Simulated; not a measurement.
# Ta12Se2, r2SCAN: a self-consistent calculation at fixed positions

Program: an electronic-structure code (development build), plane waves with its own PAW datasets. The cell is a known structure type with other elements put in, at an estimated volume. It was generated, and needn't be a real material.

## Input

Lengths are in Å, energies in eV and positions fractional. Keys for the starting density, mixing and convergence are left out.

```yaml
crystal:
  lattice:
    - [5.351338, 0.0, 0.0]
    - [-1.122128, 4.116356, -6.372196]
    - [-2.514353, 3.419447, 6.372196]
  atoms:
    - { symbol: Ta, position: [0.9972, 0.7033, 0.6281] }
    - { symbol: Ta, position: [0.0028, 0.2967, 0.3719] }
    - { symbol: Se, position: [0.926, 0.418, 0.704] }
    - { symbol: Se, position: [0.074, 0.582, 0.296] }
    - { symbol: Ta, position: [0.1491, 0.1487, 0.7205] }
    - { symbol: Ta, position: [0.8509, 0.8513, 0.2795] }
    - { symbol: Ta, position: [0.2287, 0.6921, 0.0648] }
    - { symbol: Ta, position: [0.7713, 0.3079, 0.9352] }
    - { symbol: Ta, position: [0.5, 0.0, 0.0] }
    - { symbol: Ta, position: [0.4427, 0.4108, 0.2238] }
    - { symbol: Ta, position: [0.5573, 0.5892, 0.7762] }
    - { symbol: Ta, position: [0.0, 0.0, 0.0] }
    - { symbol: Ta, position: [0.4727, 0.138, 0.4254] }
    - { symbol: Ta, position: [0.5273, 0.862, 0.5746] }
kpoints:
  mp_grid: { grid: [4, 3, 3], shift: [0.5, 0.0, 0.0] }
magnetization:
  spin_polarized: false
scf:
  occupations: { method: gaussian, width: 0.019 }
  lower_state_search: "off"
hamiltonian:
  pseudopotentials: { kind: paw }
  xc: r2scan
basis:
  ecutwfc: 500
```

## Result

- Free energy: -130289.5019 eV per cell, -9306.3930 eV per atom (its zero depends on the PAW datasets)
- Energy extrapolated to zero smearing: -130289.5010 eV per cell
- Valence electrons: 188
- k-points at the start of the run: 18
- Spin: not polarised

Electrons near each atom are the smooth valence density's integral over a sphere (radii in Å: Ta 1.40, Se 1.40). The spheres may overlap, only waves up to 11 Å⁻¹ are summed, and the values aren't ionic charges.

| Atom | Electrons |
|---|---|
| Ta 1 | 11.40 |
| Ta 2 | 11.40 |
| Se 3 | 15.90 |
| Se 4 | 15.90 |
| Ta 5 | 11.08 |
| Ta 6 | 11.08 |
| Ta 7 | 11.33 |
| Ta 8 | 11.33 |
| Ta 9 | 11.41 |
| Ta 10 | 11.06 |
| Ta 11 | 11.06 |
| Ta 12 | 11.41 |
| Ta 13 | 11.15 |
| Ta 14 | 11.15 |

Long-wave Fourier components of the smooth valence density, as its integral over the cell times exp(-iG·r), in electrons:

| h k l | d, Å | Re | Im |
|---|---|---|---|
| 0 1 0 | 6.640 | -8.37 | 0.00 |
| 0 1 -1 | 6.372 | 3.49 | 0.00 |
| 0 0 1 | 6.330 | -1.28 | 0.00 |
| 1 0 -1 | 4.977 | 6.42 | 0.00 |
| 1 0 0 | 4.784 | 20.2 | 0.00 |
| 1 -1 0 | 4.660 | -22.2 | 0.00 |
| 1 1 -1 | 4.070 | -9.94 | 0.00 |
| 1 -1 -1 | 3.900 | -0.03 | 0.00 |
| 0 2 -1 | 3.789 | 10.7 | 0.00 |
| 0 1 1 | 3.762 | 11.8 | 0.00 |
| 1 -1 1 | 3.621 | 4.53 | 0.00 |
| 0 1 -2 | 3.616 | 17.6 | 0.00 |
| 1 1 -2 | 3.451 | 8.82 | 0.00 |
| 1 1 0 | 3.396 | -11.3 | 0.00 |

This state isn't known to be the ground state.
